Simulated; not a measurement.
# Pd4Cl8, PBE: a self-consistent calculation at fixed positions

Program: an electronic-structure code (development build), plane waves with its own PAW datasets. The cell is a slab in vacuum. It was generated, and needn't be a real material.

## Input

Lengths are in Å, energies in eV and positions fractional. Keys for the starting density, mixing and convergence are left out.

```yaml
crystal:
  lattice:
    - [11.895029, 0.0, 0.0]
    - [0.127313, 3.372416, 0.0]
    - [0.0, 0.0, 23.04284053]
  atoms:
    - { symbol: Pd, position: [0.113531, 0.551873, 0.47859542] }
    - { symbol: Pd, position: [0.176794, 0.602985, 0.61212468] }
    - { symbol: Pd, position: [0.581004, 0.13332, 0.47060703] }
    - { symbol: Pd, position: [0.670733, 0.10372, 0.62670798] }
    - { symbol: Cl, position: [0.891696, 0.986444, 0.35512295] }
    - { symbol: Cl, position: [0.979187, 0.982547, 0.52272052] }
    - { symbol: Cl, position: [0.442174, 0.522904, 0.44878088] }
    - { symbol: Cl, position: [0.529929, 0.620028, 0.6054903] }
    - { symbol: Cl, position: [0.736752, 0.562182, 0.48209397] }
    - { symbol: Cl, position: [0.821614, 0.569022, 0.64487706] }
    - { symbol: Cl, position: [0.191576, 0.068539, 0.43245453] }
    - { symbol: Cl, position: [0.308564, 0.016496, 0.57448581] }
kpoints:
  mp_grid: { grid: [2, 5, 1], shift: [0.0, 0.0, 0.0] }
magnetization:
  spin_polarized: false
scf:
  occupations: { method: fermi_dirac }
hamiltonian:
  pseudopotentials: { kind: paw }
  xc: pbe
basis:
  ecutwfc: 420
efield:
  axis: 3
  dipole_correction: true
```

## Result

- Free energy: -36527.5048 eV per cell, -3043.9587 eV per atom (its zero depends on the PAW datasets)
- Energy extrapolated to zero smearing: -36527.3359 eV per cell
- Valence electrons: 128
- k-points at the start of the run: 6
- Spin: not polarised

Electrons near each atom are the smooth valence density's integral over a sphere (radii in Å: Pd 1.40, Cl 1.28). The spheres may overlap, only waves up to 11 Å⁻¹ are summed, and the values aren't ionic charges.

| Atom | Electrons |
|---|---|
| Pd 1 | 17.39 |
| Pd 2 | 16.97 |
| Pd 3 | 17.18 |
| Pd 4 | 17.05 |
| Cl 5 | 5.88 |
| Cl 6 | 6.13 |
| Cl 7 | 6.26 |
| Cl 8 | 6.14 |
| Cl 9 | 6.10 |
| Cl 10 | 6.12 |
| Cl 11 | 6.38 |
| Cl 12 | 6.15 |

Long-wave Fourier components of the smooth valence density, as its integral over the cell times exp(-iG·r), in electrons:

| h k l | d, Å | Re | Im |
|---|---|---|---|
| 0 0 1 | 23.043 | -108 | 21.1 |
| 1 0 0 | 11.887 | -1.23 | 1.11 |
| 0 0 2 | 11.521 | 60.2 | -26.8 |
| 1 0 1 | 10.564 | -0.94 | -2.10 |
| 1 0 -1 | 10.564 | 4.69 | 7.70 |
| 1 0 2 | 8.273 | -0.10 | -5.06 |
| 1 0 -2 | 8.273 | -5.01 | -15.3 |
| 0 0 3 | 7.681 | -12.7 | 11.8 |
| 1 0 3 | 6.451 | 2.30 | 12.6 |
| 1 0 -3 | 6.451 | -0.12 | 12.0 |
| 2 0 0 | 5.943 | -9.08 | -42.2 |
| 0 0 4 | 5.761 | -11.5 | 16.5 |
| 2 0 1 | 5.755 | 16.6 | 23.7 |
| 2 0 -1 | 5.755 | -8.76 | 53.3 |

This state isn't known to be the ground state.
